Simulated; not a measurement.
# Ni2, PBE: a self-consistent calculation at fixed positions

Program: an electronic-structure code (development build), plane waves with its own PAW datasets. The cell is a known structure type with other elements put in, at an estimated volume. It was generated, and needn't be a real material.

## Input

Lengths are in Å, energies in eV and positions fractional. Keys for the starting density, mixing and convergence are left out.

```yaml
crystal:
  lattice:
    - [2.79335662, 0.0, 0.0]
    - [0.0, 2.79335662, 0.0]
    - [0.0, 0.0, 2.79335662]
  atoms:
    - { symbol: Ni, position: [0.0, 0.0, 0.0], spin: 1.52, spin_axis: [-0.99001, 0.10436, 0.09482] }
    - { symbol: Ni, position: [0.5, 0.5, 0.5], spin: 1.52, spin_axis: [0.74246, 0.18951, -0.64253] }
kpoints:
  mp_grid: { grid: [6, 6, 6], shift: [0.5, 0.5, 0.5] }
magnetization:
  noncollinear: true
  spin_orbit: false
scf:
  occupations: { method: fermi_dirac, width: 0.0321 }
hamiltonian:
  pseudopotentials: { kind: paw }
  xc: pbe
basis:
  ecutwfc: 420
```

## Result

The moments were held by a constraint that the input above leaves out: spin_locking {"lock_directions": true}.

- Free energy: -11679.1909 eV per cell, -5839.5954 eV per atom (its zero depends on the PAW datasets)
- Energy extrapolated to zero smearing: -11679.1768 eV per cell
- Valence electrons: 36
- k-points at the start of the run: 10
- Spin: spinor wavefunctions, with every site's spin moment under 0.01 μB

Electrons near each atom are the smooth valence density's integral over a sphere (radii in Å: Ni 1.38). The spheres may overlap, only waves up to 11 Å⁻¹ are summed, and the values aren't ionic charges.

| Atom | Electrons |
|---|---|
| Ni 1 | 17.78 |
| Ni 2 | 17.78 |

Long-wave Fourier components of the smooth valence density, as its integral over the cell times exp(-iG·r), in electrons:

| h k l | d, Å | Re | Im |
|---|---|---|---|
| 0 1 1 | 1.975 | 20.7 | 0.00 |
| 0 1 -1 | 1.975 | 20.7 | 0.00 |
| 1 0 1 | 1.975 | 20.7 | 0.00 |
| 1 0 -1 | 1.975 | 20.7 | 0.00 |
| 1 1 0 | 1.975 | 20.7 | 0.00 |
| 1 -1 0 | 1.975 | 20.7 | 0.00 |
| 0 0 2 | 1.397 | 14.3 | 0.00 |
| 0 2 0 | 1.397 | 14.3 | 0.00 |
| 2 0 0 | 1.397 | 14.3 | 0.00 |
| 1 1 2 | 1.140 | 10.2 | 0.00 |
| 1 1 -2 | 1.140 | 10.2 | 0.00 |
| 1 2 1 | 1.140 | 10.2 | 0.00 |
| 1 2 -1 | 1.140 | 10.2 | 0.00 |
| 1 -2 1 | 1.140 | 10.2 | 0.00 |
